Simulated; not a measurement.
# S8P2Ti2, r2SCAN: a self-consistent calculation at fixed positions

Program: an electronic-structure code (development build), plane waves with its own PAW datasets. The cell is a known structure type with other elements put in, at an estimated volume. It was generated, and needn't be a real material.

## Input

Lengths are in Å, energies in eV and positions fractional. Keys for the starting density, mixing and convergence are left out.

```yaml
crystal:
  lattice:
    - [3.257841, 4.864166, 0.0]
    - [3.257841, -4.864166, 0.0]
    - [0.0, 0.0, -7.805415]
  atoms:
    - { symbol: S, position: [0.7038, 0.7778, 0.75] }
    - { symbol: S, position: [0.2962, 0.2222, 0.25] }
    - { symbol: S, position: [0.7778, 0.7038, 0.25] }
    - { symbol: S, position: [0.2222, 0.2962, 0.75] }
    - { symbol: P, position: [0.3501, 0.6499, 0.75] }
    - { symbol: P, position: [0.6499, 0.3501, 0.25] }
    - { symbol: Ti, position: [0.0, 0.0, 0.0] }
    - { symbol: Ti, position: [0.0, 0.0, 0.5] }
    - { symbol: S, position: [0.243, 0.757, 0.9491] }
    - { symbol: S, position: [0.757, 0.243, 0.4491] }
    - { symbol: S, position: [0.757, 0.243, 0.0509] }
    - { symbol: S, position: [0.243, 0.757, 0.5509] }
kpoints:
  mp_grid: { grid: [4, 4, 3], shift: [0.0, 0.0, 0.0] }
magnetization:
  spin_polarized: false
scf:
  occupations: { method: fermi_dirac }
  lower_state_search: "off"
hamiltonian:
  pseudopotentials: { kind: paw }
  xc: r2scan
basis:
  ecutwfc: 500
```

## Result

- Free energy: -13778.6133 eV per cell, -1148.2178 eV per atom (its zero depends on the PAW datasets)
- Energy extrapolated to zero smearing: -13778.5258 eV per cell
- Valence electrons: 82
- k-points at the start of the run: 14
- Spin: not polarised

Electrons near each atom are the smooth valence density's integral over a sphere (radii in Å: S 1.32, P 1.39, Ti 1.40). The spheres may overlap, only waves up to 11 Å⁻¹ are summed, and the values aren't ionic charges.

| Atom | Electrons |
|---|---|
| S 1 | 5.67 |
| S 2 | 5.67 |
| S 3 | 5.67 |
| S 4 | 5.67 |
| P 5 | 6.67 |
| P 6 | 6.67 |
| Ti 7 | 10.73 |
| Ti 8 | 10.73 |
| S 9 | 5.73 |
| S 10 | 5.73 |
| S 11 | 5.73 |
| S 12 | 5.73 |

Long-wave Fourier components of the smooth valence density, as its integral over the cell times exp(-iG·r), in electrons:

| h k l | d, Å | Re | Im |
|---|---|---|---|
| 0 1 0 | 5.414 | 15.3 | 0.00 |
| 1 0 0 | 5.414 | 15.3 | 0.00 |
| 1 -1 0 | 4.864 | 14.8 | 0.00 |
| 0 1 1 | 4.448 | -10.2 | 0.00 |
| 0 1 -1 | 4.448 | 10.2 | 0.00 |
| 1 0 1 | 4.448 | 10.2 | 0.00 |
| 1 0 -1 | 4.448 | -10.2 | 0.00 |
| 1 -1 1 | 4.128 | -11.5 | 0.00 |
| 1 -1 -1 | 4.128 | 11.5 | 0.00 |
| 0 0 2 | 3.903 | 9.02 | 0.00 |
| 1 1 0 | 3.258 | 19.1 | 0.00 |
| 0 1 2 | 3.166 | 18.2 | 0.00 |
| 0 1 -2 | 3.166 | 18.2 | 0.00 |
| 1 0 2 | 3.166 | 18.2 | 0.00 |

This state isn't known to be the ground state.
